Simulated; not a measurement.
# Ag4Se6Ge2, a composed functional: a self-consistent calculation at fixed positions

Program: an electronic-structure code (development build), plane waves with its own PAW datasets. The cell is a crystal's, with a point defect. It was generated, and needn't be a real material.

## Input

Lengths are in Å, energies in eV and positions fractional. Keys for the starting density, mixing and convergence are left out.

```yaml
crystal:
  lattice:
    - [6.214187, 3.843451, -0.088715]
    - [6.197777, -3.816118, 0.019048]
    - [0.037483, 0.096574, -6.689821]
  atoms:
    - { symbol: Ag, position: [0.961612, 0.335287, 0.011275] }
    - { symbol: Se, position: [0.983946, 0.691833, 0.495592] }
    - { symbol: Ag, position: [0.645984, 0.06355, 0.020888] }
    - { symbol: Ag, position: [0.295636, 0.987357, 0.530919] }
    - { symbol: Se, position: [0.333507, 0.71094, 0.710877] }
    - { symbol: Se, position: [0.670218, 0.321677, 0.201465] }
    - { symbol: Se, position: [0.957793, 0.258941, 0.592237] }
    - { symbol: Se, position: [0.053606, 0.647716, 0.098073] }
    - { symbol: Ag, position: [0.67153, 0.031605, 0.588909] }
    - { symbol: Se, position: [0.3478, 0.947952, 0.07997] }
    - { symbol: Ge, position: [0.386949, 0.598934, 0.045792] }
    - { symbol: Ge, position: [0.585224, 0.427393, 0.576564] }
kpoints:
  mp_grid: { grid: [3, 3, 3], shift: [0.5, 0.5, 0.0] }
magnetization:
  spin_polarized: false
scf:
  occupations: { method: fermi_dirac }
  lower_state_search: "off"
hamiltonian:
  pseudopotentials: { kind: paw }
  xc: { exchange: r2scan, correlation: pbe }
basis:
  ecutwfc: 500
```

## Result

- Free energy: -71880.5622 eV per cell, -5990.0468 eV per atom (its zero depends on the PAW datasets)
- Energy extrapolated to zero smearing: -71880.4933 eV per cell
- Valence electrons: 200
- k-points at the start of the run: 14
- Spin: not polarised

Electrons near each atom are the smooth valence density's integral over a sphere (radii in Å: Ag 1.40, Se 1.40, Ge 1.40). The spheres may overlap, only waves up to 11 Å⁻¹ are summed, and the values aren't ionic charges.

| Atom | Electrons |
|---|---|
| Ag 1 | 17.96 |
| Se 2 | 14.82 |
| Ag 3 | 18.06 |
| Ag 4 | 18.17 |
| Se 5 | 15.41 |
| Se 6 | 15.29 |
| Se 7 | 15.08 |
| Se 8 | 14.97 |
| Ag 9 | 18.00 |
| Se 10 | 15.01 |
| Ge 11 | 13.08 |
| Ge 12 | 12.98 |

Long-wave Fourier components of the smooth valence density, as its integral over the cell times exp(-iG·r), in electrons:

| h k l | d, Å | Re | Im |
|---|---|---|---|
| 0 0 1 | 6.688 | 2.27 | 3.69 |
| 1 0 0 | 6.529 | -7.44 | 3.42 |
| 0 1 0 | 6.505 | 8.83 | -5.44 |
| 1 1 0 | 6.206 | 23.4 | -4.69 |
| 1 0 1 | 4.744 | 1.14 | -8.53 |
| 0 1 -1 | 4.706 | -8.81 | -11.1 |
| 0 1 1 | 4.621 | -16.9 | 5.60 |
| 1 0 -1 | 4.603 | -9.26 | -0.45 |
| 1 1 1 | 4.574 | 6.79 | 8.74 |
| 1 1 -1 | 4.524 | -12.0 | -2.19 |
| 1 -1 0 | 3.829 | -72.7 | 0.82 |
| 2 1 0 | 3.646 | -71.1 | -7.40 |
| 1 2 0 | 3.634 | -60.3 | -5.81 |
| 1 -1 1 | 3.364 | -47.0 | 27.8 |

This state isn't known to be the ground state.
